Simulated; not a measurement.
# Cr4Si2O8, PBE +U: a self-consistent calculation at fixed positions

Program: an electronic-structure code (development build), plane waves with its own PAW datasets. The cell matches entry 9006641 of the Crystallography Open Database, at 1.001 times its volume per atom.

## Input

Lengths are in Å, energies in eV and positions fractional. Keys for the starting density, mixing and convergence are left out.

```yaml
crystal:
  lattice:
    - [0.0, 5.58493196, 4.79445898]
    - [2.85151511, 0.0, 4.79445898]
    - [2.85151511, 5.58493196, 0.0]
  atoms:
    - { symbol: Cr, position: [0.48148, 0.48148, 0.76852], spin: 3.0 }
    - { symbol: Cr, position: [0.76852, 0.76852, 0.48148], spin: 3.0 }
    - { symbol: Cr, position: [0.51852, 0.51852, 0.23148], spin: 3.0 }
    - { symbol: Cr, position: [0.23148, 0.23148, 0.51852], spin: 3.0 }
    - { symbol: Si, position: [0.125, 0.125, 0.125], spin: 0.0 }
    - { symbol: Si, position: [0.875, 0.875, 0.875], spin: 0.0 }
    - { symbol: O, position: [0.3222, 0.1386, 0.7746], spin: 0.0 }
    - { symbol: O, position: [0.1386, 0.3222, 0.2646], spin: 0.0 }
    - { symbol: O, position: [0.2646, 0.7746, 0.1386], spin: 0.0 }
    - { symbol: O, position: [0.7746, 0.2646, 0.3222], spin: 0.0 }
    - { symbol: O, position: [0.6778, 0.8614, 0.2254], spin: 0.0 }
    - { symbol: O, position: [0.8614, 0.6778, 0.7354], spin: 0.0 }
    - { symbol: O, position: [0.7354, 0.2254, 0.8614], spin: 0.0 }
    - { symbol: O, position: [0.2254, 0.7354, 0.6778], spin: 0.0 }
kpoints:
  mp_grid: { grid: [4, 4, 4], shift: [0.5, 0.0, 0.5] }
magnetization:
  spin_polarized: true
scf:
  occupations: { method: fermi_dirac }
hamiltonian:
  pseudopotentials: { kind: paw }
  xc: pbe
  hubbard:
    projectors: all-electron-ortho-atomic
    sites: [{ species: Cr, l: d, u_eff: 3.66 }]
basis:
  ecutwfc: 420
```

## Result

- Free energy: -19324.1149 eV per cell, -1380.2939 eV per atom (its zero depends on the PAW datasets)
- Energy extrapolated to zero smearing: -19324.1149 eV per cell
- Valence electrons: 112
- k-points at the start of the run: 32 (the crystal's symmetry wasn't imposed)
- Spin: collinear
- Total spin moment of the cell: about 0.0 μB

Electrons near each atom are the smooth valence density's integral over a sphere (radii in Å: Cr 1.40, Si 1.40, O 0.95). The spheres may overlap, only waves up to 11 Å⁻¹ are summed, and the values aren't ionic charges. The spin moments are the program's own, from other spheres that don't overlap.

| Atom | Electrons | Spin moment, μB |
|---|---|---|
| Cr 1 | 13.39 | -3.01 |
| Cr 2 | 13.39 | 3.01 |
| Cr 3 | 13.39 | 3.01 |
| Cr 4 | 13.39 | -3.01 |
| Si 5 | 7.17 | 0.00 |
| Si 6 | 7.17 | 0.00 |
| O 7 | 5.87 | -0.01 |
| O 8 | 5.87 | -0.01 |
| O 9 | 5.87 | 0.01 |
| O 10 | 5.87 | 0.01 |
| O 11 | 5.87 | 0.01 |
| O 12 | 5.87 | 0.01 |
| O 13 | 5.87 | -0.01 |
| O 14 | 5.87 | -0.01 |

Long-wave Fourier components of the smooth valence density, as its integral over the cell times exp(-iG·r), in electrons:

| h k l | d, Å | Re | Im |
|---|---|---|---|
| 1 0 0 | 4.489 | -14.2 | 0.00 |
| 0 0 1 | 4.489 | -14.2 | 0.00 |
| 0 1 0 | 4.489 | -14.2 | 0.00 |
| 1 1 1 | 4.489 | 14.2 | 0.00 |
| 0 1 -1 | 3.638 | -0.93 | 0.00 |
| 2 1 1 | 3.638 | 0.93 | 0.00 |
| 2 0 1 | 2.965 | 0.25 | 0.00 |
| 1 0 2 | 2.965 | 0.25 | 0.00 |
| 1 -1 1 | 2.965 | -0.25 | 0.00 |
| 2 1 2 | 2.965 | 0.25 | 0.00 |
| 2 0 2 | 2.792 | -25.4 | 0.00 |
| 2 1 0 | 2.705 | -27.8 | 0.00 |
| 1 1 -1 | 2.705 | 27.8 | 0.00 |
| 1 2 0 | 2.705 | -27.8 | 0.00 |

This state isn't known to be the ground state.
